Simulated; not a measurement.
# Zn2Cr4S8, r2SCAN: a self-consistent calculation at fixed positions

Program: an electronic-structure code (development build), plane waves with its own PAW datasets. The cell is a known structure type with other elements put in, then strained and with its atoms displaced. It was generated, and needn't be a real material.

## Input

Lengths are in Å, energies in eV and positions fractional. Keys for the starting density, mixing and convergence are left out.

```yaml
crystal:
  lattice:
    - [-0.003681, 4.959653, 4.958105]
    - [4.953135, -0.013383, 4.967806]
    - [4.954501, 4.970721, -0.014748]
  atoms:
    - { symbol: Zn, position: [0.006812, 0.022486, 0.97291] }
    - { symbol: Zn, position: [0.251632, 0.265797, 0.2263] }
    - { symbol: Cr, position: [0.623754, 0.635864, 0.640785] }
    - { symbol: Cr, position: [0.162932, 0.616237, 0.589623] }
    - { symbol: Cr, position: [0.639905, 0.623516, 0.104786] }
    - { symbol: Cr, position: [0.623203, 0.115991, 0.630415] }
    - { symbol: S, position: [0.385907, 0.366701, 0.374408] }
    - { symbol: S, position: [0.405398, 0.839315, 0.870449] }
    - { symbol: S, position: [0.404755, 0.385684, 0.83493] }
    - { symbol: S, position: [0.872017, 0.417843, 0.86526] }
    - { symbol: S, position: [0.846986, 0.341957, 0.412192] }
    - { symbol: S, position: [0.874525, 0.880306, 0.851296] }
    - { symbol: S, position: [0.39088, 0.851827, 0.357946] }
    - { symbol: S, position: [0.841095, 0.8879, 0.382734] }
kpoints:
  mp_grid: { grid: [3, 3, 3], shift: [0.0, 0.5, 0.5] }
magnetization:
  spin_polarized: false
scf:
  occupations: { method: gaussian, width: 0.0132 }
  lower_state_search: "off"
hamiltonian:
  pseudopotentials: { kind: paw }
  xc: r2scan
basis:
  ecutwfc: 500
```

## Result

- Free energy: -27434.4756 eV per cell, -1959.6054 eV per atom (its zero depends on the PAW datasets)
- Energy extrapolated to zero smearing: -27434.4749 eV per cell
- Valence electrons: 128
- k-points at the start of the run: 14
- Spin: not polarised

Electrons near each atom are the smooth valence density's integral over a sphere (radii in Å: Zn 1.40, Cr 1.40, S 1.32). The spheres may overlap, only waves up to 11 Å⁻¹ are summed, and the values aren't ionic charges.

| Atom | Electrons |
|---|---|
| Zn 1 | 11.57 |
| Zn 2 | 11.61 |
| Cr 3 | 13.61 |
| Cr 4 | 13.33 |
| Cr 5 | 13.49 |
| Cr 6 | 13.60 |
| S 7 | 5.50 |
| S 8 | 5.60 |
| S 9 | 5.52 |
| S 10 | 5.57 |
| S 11 | 5.44 |
| S 12 | 5.45 |
| S 13 | 5.44 |
| S 14 | 5.43 |

Long-wave Fourier components of the smooth valence density, as the integral over the cell of the density times exp(-iG·r), in electrons:

| h k l | d, Å | Re | Im |
|---|---|---|---|
| 0 0 1 | 5.745 | -7.08 | 11.0 |
| 0 1 0 | 5.742 | -8.38 | 6.98 |
| 1 0 0 | 5.728 | -11.7 | 8.37 |
| 1 1 1 | 5.722 | -6.48 | -10.9 |
| 1 0 1 | 4.972 | -2.28 | 0.00 |
| 1 1 0 | 4.970 | 1.20 | -0.63 |
| 0 1 1 | 4.956 | -1.93 | 0.48 |
| 0 1 -1 | 3.524 | 17.2 | -2.37 |
| 1 0 -1 | 3.511 | 19.7 | 3.45 |
| 1 -1 0 | 3.511 | 18.7 | 6.45 |
| 1 1 2 | 3.509 | 18.0 | 5.32 |
| 1 2 1 | 3.508 | 18.3 | 2.91 |
| 2 1 1 | 3.506 | 18.3 | 2.45 |
| 1 -1 1 | 3.001 | 23.1 | -19.9 |

This state isn't known to be the ground state. Spin polarisation was switched off, and a magnetic state may lie much lower.
